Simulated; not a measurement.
# Co3YbB2, PBE: a self-consistent calculation at fixed positions

Program: an electronic-structure code (development build), plane waves with its own PAW datasets. The cell is strained, with displaced atoms. It was generated, and needn't be a real material.

## Input

Lengths are in Å, energies in eV and positions fractional. Keys for the starting density, mixing and convergence are left out.

```yaml
crystal:
  lattice:
    - [5.004694, 0.010482, -0.016413]
    - [-2.493269, 4.380162, -0.015953]
    - [-0.009943, -0.0169, 3.054863]
  atoms:
    - { symbol: Co, position: [0.503523, 0.998568, 0.516465] }
    - { symbol: Co, position: [0.501831, 0.497042, 0.500761] }
    - { symbol: Co, position: [0.009534, 0.506413, 0.506712] }
    - { symbol: Yb, position: [0.001147, 0.001512, 0.005387] }
    - { symbol: B, position: [0.343585, 0.674889, 0.002305] }
    - { symbol: B, position: [0.669518, 0.341467, 0.989019] }
kpoints:
  mp_grid: { grid: [4, 4, 6], shift: [0.5, 0.0, 0.5] }
magnetization:
  spin_polarized: false
scf:
  occupations: { method: fermi_dirac, width: 0.0178 }
  lower_state_search: "off"
hamiltonian:
  pseudopotentials: { kind: paw }
  xc: pbe
basis:
  ecutwfc: 420
```

## Result

- Free energy: -29487.4984 eV per cell, -4914.5831 eV per atom (its zero depends on the PAW datasets)
- Energy extrapolated to zero smearing: -29487.4946 eV per cell
- Valence electrons: 81
- k-points at the start of the run: 48
- Spin: not polarised

Electrons near each atom are the smooth valence density's integral over a sphere (radii in Å: Co 1.39, Yb 1.40, B 1.15). The spheres may overlap, only waves up to 11 Å⁻¹ are summed, and the values aren't ionic charges.

| Atom | Electrons |
|---|---|
| Co 1 | 17.26 |
| Co 2 | 17.30 |
| Co 3 | 17.24 |
| Yb 4 | 22.12 |
| B 5 | 2.94 |
| B 6 | 2.92 |

Long-wave Fourier components of the smooth valence density, as its integral over the cell times exp(-iG·r), in electrons:

| h k l | d, Å | Re | Im |
|---|---|---|---|
| 0 1 0 | 4.385 | 2.95 | 0.38 |
| 1 0 0 | 4.354 | 2.82 | -0.44 |
| 1 -1 0 | 4.339 | 3.01 | 0.33 |
| 0 0 1 | 3.055 | -18.7 | 1.46 |
| 1 1 0 | 2.529 | 5.11 | 0.94 |
| 1 -2 0 | 2.520 | 5.06 | 1.56 |
| 0 1 -1 | 2.520 | 25.0 | -0.55 |
| 1 0 -1 | 2.514 | 25.0 | 1.52 |
| 2 -1 0 | 2.502 | 5.01 | 0.66 |
| 1 -1 -1 | 2.498 | 24.8 | 1.92 |
| 1 -1 1 | 2.498 | 24.8 | -2.33 |
| 0 1 1 | 2.494 | 24.9 | -0.32 |
| 1 0 1 | 2.488 | 24.6 | -1.04 |
| 0 2 0 | 2.193 | 43.1 | -0.43 |

This state isn't known to be the ground state.
